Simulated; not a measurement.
# Br8Ba4, PBE: a self-consistent calculation at fixed positions

Program: an electronic-structure code (development build), plane waves with its own PAW datasets. The cell is a crystal's, with a point defect. It was generated, and needn't be a real material.

## Input

Lengths are in Å, energies in eV and positions fractional. Keys for the starting density, mixing and convergence are left out.

```yaml
crystal:
  lattice:
    - [8.402557, -0.006338, 0.019452]
    - [-0.003799, 4.872546, 0.040899]
    - [0.023332, 0.081853, 10.162236]
  atoms:
    - { symbol: Br, position: [0.28883, 0.253227, 0.139648] }
    - { symbol: Ba, position: [0.248635, 0.842225, 0.651953] }
    - { symbol: Ba, position: [0.719291, 0.201667, 0.422263] }
    - { symbol: Ba, position: [0.802557, 0.824812, 0.84233] }
    - { symbol: Br, position: [0.179007, 0.345067, 0.39771] }
    - { symbol: Br, position: [0.417374, 0.727114, 0.931537] }
    - { symbol: Br, position: [0.724896, 0.279419, 0.07699] }
    - { symbol: Br, position: [0.856064, 0.738057, 0.548975] }
    - { symbol: Br, position: [0.007856, 0.293624, 0.84384] }
    - { symbol: Ba, position: [0.43323, 0.769171, 0.345463] }
    - { symbol: Br, position: [0.506261, 0.278736, 0.676025] }
    - { symbol: Br, position: [0.929397, 0.746577, 0.139771] }
kpoints:
  mp_grid: { grid: [2, 4, 2], shift: [0.0, 0.5, 0.5] }
magnetization:
  spin_polarized: false
scf:
  occupations: { method: fermi_dirac }
  lower_state_search: "off"
hamiltonian:
  pseudopotentials: { kind: paw }
  xc: pbe
basis:
  ecutwfc: 420
```

## Result

- Free energy: -46079.7853 eV per cell, -3839.9821 eV per atom (its zero depends on the PAW datasets)
- Energy extrapolated to zero smearing: -46079.7003 eV per cell
- Valence electrons: 96
- k-points at the start of the run: 8
- Spin: not polarised

Electrons near each atom are the smooth valence density's integral over a sphere (radii in Å: Br 1.40, Ba 1.40). The spheres may overlap, only waves up to 11 Å⁻¹ are summed, and the values aren't ionic charges.

| Atom | Electrons |
|---|---|
| Br 1 | 6.02 |
| Ba 2 | 7.34 |
| Ba 3 | 7.41 |
| Ba 4 | 7.40 |
| Br 5 | 6.09 |
| Br 6 | 6.04 |
| Br 7 | 6.04 |
| Br 8 | 6.19 |
| Br 9 | 6.13 |
| Ba 10 | 7.37 |
| Br 11 | 6.09 |
| Br 12 | 6.02 |

Long-wave Fourier components of the smooth valence density, as its integral over the cell times exp(-iG·r), in electrons:

| h k l | d, Å | Re | Im |
|---|---|---|---|
| 0 0 1 | 10.161 | -3.24 | 2.01 |
| 1 0 0 | 8.402 | -2.10 | 3.15 |
| 1 0 1 | 6.490 | 1.79 | 6.30 |
| 1 0 -1 | 6.461 | 5.72 | 0.71 |
| 0 0 2 | 5.081 | 1.75 | 3.01 |
| 0 1 0 | 4.872 | 1.48 | 1.86 |
| 0 1 1 | 4.422 | -7.63 | 3.33 |
| 0 1 -1 | 4.365 | 4.43 | -3.13 |
| 1 0 2 | 4.356 | -2.35 | 5.59 |
| 1 0 -2 | 4.339 | 3.55 | 8.29 |
| 1 -1 0 | 4.218 | -1.66 | 1.33 |
| 1 1 0 | 4.212 | -0.80 | 3.45 |
| 2 0 0 | 4.201 | -9.16 | 13.6 |
| 1 1 1 | 3.914 | -0.15 | -0.75 |

This state isn't known to be the ground state.
